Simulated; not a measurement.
# Tb2S3Rb2, r2SCAN: a self-consistent calculation at fixed positions

Program: an electronic-structure code (development build), plane waves with its own PAW datasets. The cell is a crystal's, with a point defect. It was generated, and needn't be a real material.

## Input

Lengths are in Å, energies in eV and positions fractional. Keys for the starting density, mixing and convergence are left out.

```yaml
crystal:
  lattice:
    - [6.277417, 3.502203, 0.087727]
    - [-2.096017, 3.508342, 0.032911]
    - [2.143692, 1.267989, 7.949761]
  atoms:
    - { symbol: Tb, position: [0.01375, 0.45519, 0.487243] }
    - { symbol: Tb, position: [0.503534, 0.022537, 0.539388] }
    - { symbol: S, position: [0.29365, 0.496234, 0.674727] }
    - { symbol: S, position: [0.194914, 0.958462, 0.33758] }
    - { symbol: S, position: [0.715265, 0.455851, 0.342458] }
    - { symbol: Rb, position: [0.038123, 0.980601, 0.007173] }
    - { symbol: Rb, position: [0.51948, 0.527173, 0.016571] }
kpoints:
  mp_grid: { grid: [3, 5, 3], shift: [0.5, 0.0, 0.0] }
magnetization:
  spin_polarized: false
scf:
  occupations: { method: gaussian, width: 0.0435 }
  lower_state_search: standard
hamiltonian:
  pseudopotentials: { kind: paw }
  xc: r2scan
basis:
  ecutwfc: 500
```

## Result

- Free energy: -29187.1055 eV per cell, -4169.5865 eV per atom (its zero depends on the PAW datasets)
- Energy extrapolated to zero smearing: -29187.0929 eV per cell
- Valence electrons: 74
- k-points at the start of the run: 23
- Spin: not polarised

Electrons near each atom are the smooth valence density's integral over a sphere (radii in Å: Tb 1.40, S 1.32, Rb 1.40). The spheres may overlap, only waves up to 11 Å⁻¹ are summed, and the values aren't ionic charges.

| Atom | Electrons |
|---|---|
| Tb 1 | 16.86 |
| Tb 2 | 16.87 |
| S 3 | 5.47 |
| S 4 | 5.48 |
| S 5 | 5.41 |
| Rb 6 | 7.46 |
| Rb 7 | 7.45 |

Long-wave Fourier components of the smooth valence density, as its integral over the cell times exp(-iG·r), in electrons:

| h k l | d, Å | Re | Im |
|---|---|---|---|
| 0 0 1 | 7.918 | -27.0 | -2.65 |
| 1 0 0 | 6.830 | -0.99 | -6.75 |
| 1 0 1 | 6.215 | 4.11 | -4.46 |
| 1 0 -1 | 4.523 | -3.74 | 7.94 |
| 0 1 0 | 4.085 | -3.58 | -4.43 |
| 1 0 2 | 4.008 | -1.21 | 11.5 |
| 0 0 2 | 3.959 | 30.7 | -2.02 |
| 0 1 1 | 3.655 | 2.12 | 8.33 |
| 0 1 -1 | 3.606 | 1.44 | 5.78 |
| 2 0 1 | 3.564 | -16.5 | 4.02 |
| 1 -1 0 | 3.558 | -14.1 | -2.03 |
| 1 1 0 | 3.455 | -11.1 | -4.78 |
| 1 -1 1 | 3.441 | 25.2 | -4.49 |
| 2 0 0 | 3.415 | 25.7 | -7.96 |

This state isn't known to be the ground state.
